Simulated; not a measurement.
# Si18C17B, r2SCAN: a self-consistent calculation at fixed positions

Program: an electronic-structure code (development build), plane waves with its own PAW datasets. The cell is a crystal's, with a point defect. It was generated, and needn't be a real material.

## Input

Lengths are in Å, energies in eV and positions fractional. Keys for the starting density, mixing and convergence are left out.

```yaml
crystal:
  lattice:
    - [9.20200656, 0.0, 0.0]
    - [-4.60100328, 7.96917145, 0.0]
    - [0.0, 0.0, 4.95374686]
  atoms:
    - { symbol: Si, position: [0.111111111, 0.888888889, 0.0] }
    - { symbol: Si, position: [0.111111111, 0.222222222, 0.0] }
    - { symbol: Si, position: [0.112276356, 0.556138178, 0.000634476] }
    - { symbol: Si, position: [0.444444444, 0.888888889, 0.0] }
    - { symbol: Si, position: [0.444444444, 0.222222222, 0.0] }
    - { symbol: Si, position: [0.444444444, 0.555555556, 0.0] }
    - { symbol: Si, position: [0.777777778, 0.888888889, 0.0] }
    - { symbol: Si, position: [0.777195155, 0.221056977, 0.000634476] }
    - { symbol: Si, position: [0.777195155, 0.556138178, 0.000634476] }
    - { symbol: Si, position: [0.222222222, 0.777777778, 0.5] }
    - { symbol: Si, position: [0.222222222, 0.111111111, 0.5] }
    - { symbol: Si, position: [0.222222222, 0.444444444, 0.5] }
    - { symbol: Si, position: [0.555555556, 0.777777778, 0.5] }
    - { symbol: Si, position: [0.555555556, 0.111111111, 0.5] }
    - { symbol: Si, position: [0.555555556, 0.444444444, 0.5] }
    - { symbol: Si, position: [0.888888889, 0.777777778, 0.5] }
    - { symbol: Si, position: [0.888888889, 0.111111111, 0.5] }
    - { symbol: Si, position: [0.888888889, 0.444444444, 0.498020988] }
    - { symbol: C, position: [0.111111111, 0.888888889, 0.379] }
    - { symbol: C, position: [0.111111111, 0.222222222, 0.379] }
    - { symbol: C, position: [0.111111111, 0.555555556, 0.379] }
    - { symbol: C, position: [0.444444444, 0.888888889, 0.379] }
    - { symbol: C, position: [0.444444444, 0.222222222, 0.379] }
    - { symbol: C, position: [0.444444444, 0.555555556, 0.379] }
    - { symbol: C, position: [0.777777778, 0.888888889, 0.379] }
    - { symbol: C, position: [0.777777778, 0.222222222, 0.379] }
    - { symbol: C, position: [0.777777778, 0.555555556, 0.379] }
    - { symbol: C, position: [0.222222222, 0.777777778, 0.879] }
    - { symbol: C, position: [0.222222222, 0.111111111, 0.879] }
    - { symbol: C, position: [0.222222222, 0.444444444, 0.879] }
    - { symbol: C, position: [0.555555556, 0.777777778, 0.879] }
    - { symbol: C, position: [0.555555556, 0.111111111, 0.879] }
    - { symbol: C, position: [0.555555556, 0.444444444, 0.879] }
    - { symbol: C, position: [0.888888889, 0.777777778, 0.879] }
    - { symbol: C, position: [0.888888889, 0.111111111, 0.879] }
    - { symbol: B, position: [0.888888889, 0.444444444, 0.879], spin: 1.0 }
kpoints:
  mp_grid: { grid: [3, 3, 4], shift: [0.0, 0.0, 0.0] }
magnetization:
  spin_polarized: true
scf:
  occupations: { method: gaussian, width: 0.0314 }
hamiltonian:
  pseudopotentials: { kind: paw }
  xc: r2scan
basis:
  ecutwfc: 500
```

## Result

- Free energy: -15945.7331 eV per cell, -442.9370 eV per atom (its zero depends on the PAW datasets)
- Energy extrapolated to zero smearing: -15945.7316 eV per cell
- Valence electrons: 143
- k-points at the start of the run: 10
- Spin: collinear, with every site's spin moment under 0.01 μB

Electrons near each atom are the smooth valence density's integral over a sphere (radii in Å: Si 1.40, C 1.06, B 1.15). The spheres may overlap, only waves up to 11 Å⁻¹ are summed, and the values aren't ionic charges.

| Atom | Electrons |
|---|---|
| Si 1 | 4.62 |
| Si 2 | 4.62 |
| Si 3 | 4.62 |
| Si 4 | 4.63 |
| Si 5 | 4.62 |
| Si 6 | 4.63 |
| Si 7 | 4.63 |
| Si 8 | 4.62 |
| Si 9 | 4.62 |
| Si 10 | 4.62 |
| Si 11 | 4.63 |
| Si 12 | 4.62 |
| Si 13 | 4.62 |
| Si 14 | 4.62 |
| Si 15 | 4.62 |
| Si 16 | 4.62 |
| Si 17 | 4.62 |
| Si 18 | 4.61 |
| C 19 | 4.34 |
| C 20 | 4.34 |
| C 21 | 4.33 |
| C 22 | 4.34 |
| C 23 | 4.34 |
| C 24 | 4.34 |
| C 25 | 4.34 |
| C 26 | 4.33 |
| C 27 | 4.33 |
| C 28 | 4.34 |
| C 29 | 4.34 |
| C 30 | 4.34 |
| C 31 | 4.34 |
| C 32 | 4.34 |
| C 33 | 4.34 |
| C 34 | 4.34 |
| C 35 | 4.34 |
| B 36 | 3.73 |

Long-wave Fourier components of the smooth valence density, as its integral over the cell times exp(-iG·r), in electrons:

| h k l | d, Å | Re | Im |
|---|---|---|---|
| 0 1 0 | 7.969 | 0.88 | 0.34 |
| 1 0 0 | 7.969 | -0.73 | -0.59 |
| 1 -1 0 | 7.969 | 0.88 | 0.34 |
| 0 0 1 | 4.954 | -0.59 | -0.65 |
| 1 1 0 | 4.601 | 0.46 | 0.80 |
| 1 -2 0 | 4.601 | -0.92 | 0.00 |
| 2 -1 0 | 4.601 | 0.46 | 0.80 |
| 0 1 1 | 4.207 | 0.39 | 0.83 |
| 0 1 -1 | 4.207 | 0.82 | -0.37 |
| 1 0 1 | 4.207 | -0.09 | -0.90 |
| 1 0 -1 | 4.207 | -0.92 | 0.08 |
| 1 -1 1 | 4.207 | 0.39 | 0.83 |
| 1 -1 -1 | 4.207 | 0.82 | -0.37 |
| 0 2 0 | 3.985 | -0.65 | -0.62 |

This state isn't known to be the ground state.
